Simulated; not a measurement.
# Na2Ge2Al2, RPBE with spin-orbit coupling: a self-consistent calculation at fixed positions

Program: an electronic-structure code (development build), plane waves with its own PAW datasets. The cell is strained, with displaced atoms. It was generated, and needn't be a real material.

## Input

Lengths are in Å, energies in eV and positions fractional. Keys for the starting density, mixing and convergence are left out.

```yaml
crystal:
  lattice:
    - [4.188182, -1.4e-05, -0.000588]
    - [-1.4e-05, 4.16194, -0.002125]
    - [-0.001049, -0.003789, 7.463244]
  atoms:
    - { symbol: Na, position: [0.308204, 0.226277, 0.615855] }
    - { symbol: Na, position: [0.707783, 0.798151, 0.355628] }
    - { symbol: Ge, position: [0.252126, 0.295001, 0.206597] }
    - { symbol: Ge, position: [0.843491, 0.785296, 0.805293] }
    - { symbol: Al, position: [0.77182, 0.325857, 0.974113] }
    - { symbol: Al, position: [0.229126, 0.76792, 0.989787] }
kpoints:
  mp_grid: { grid: [4, 4, 3], shift: [0.5, 0.5, 0.0] }
magnetization:
  noncollinear: true
  spin_orbit: true
scf:
  occupations: { method: fermi_dirac }
hamiltonian:
  pseudopotentials: { kind: paw_fr }
  xc: rpbe
basis:
  ecutwfc: 420
```

## Result

- Free energy: -12660.4772 eV per cell, -2110.0795 eV per atom (its zero depends on the PAW datasets)
- Energy extrapolated to zero smearing: -12660.4719 eV per cell
- Valence electrons: 52
- k-points at the start of the run: 24
- Spin: spinor wavefunctions, with every site's spin moment under 0.01 μB

Electrons near each atom are the smooth valence density's integral over a sphere (radii in Å: Na 1.40, Ge 1.40, Al 1.40). The spheres may overlap, only waves up to 11 Å⁻¹ are summed, and the values aren't ionic charges.

| Atom | Electrons |
|---|---|
| Na 1 | 8.24 |
| Na 2 | 8.24 |
| Ge 3 | 12.99 |
| Ge 4 | 13.35 |
| Al 5 | 2.21 |
| Al 6 | 2.38 |

Long-wave Fourier components of the smooth valence density, as the integral over the cell of the density times exp(-iG·r), in electrons:

| h k l | d, Å | Re | Im |
|---|---|---|---|
| 0 0 1 | 7.463 | 1.19 | -0.82 |
| 1 0 0 | 4.188 | 1.95 | -1.66 |
| 0 1 0 | 4.162 | 2.19 | 0.11 |
| 0 0 2 | 3.732 | -16.8 | 1.56 |
| 1 0 -1 | 3.653 | 14.4 | -4.74 |
| 1 0 1 | 3.652 | -3.80 | 6.50 |
| 0 1 -1 | 3.636 | 7.36 | -2.12 |
| 0 1 1 | 3.633 | -12.2 | 6.09 |
| 1 -1 0 | 2.952 | 28.7 | -0.92 |
| 1 1 0 | 2.952 | -28.1 | 11.2 |
| 1 0 -2 | 2.787 | 18.3 | -4.30 |
| 1 0 2 | 2.786 | -25.3 | 3.84 |
| 0 1 -2 | 2.780 | 22.8 | -5.03 |
| 0 1 2 | 2.777 | -22.5 | 1.96 |

This state isn't known to be the ground state.
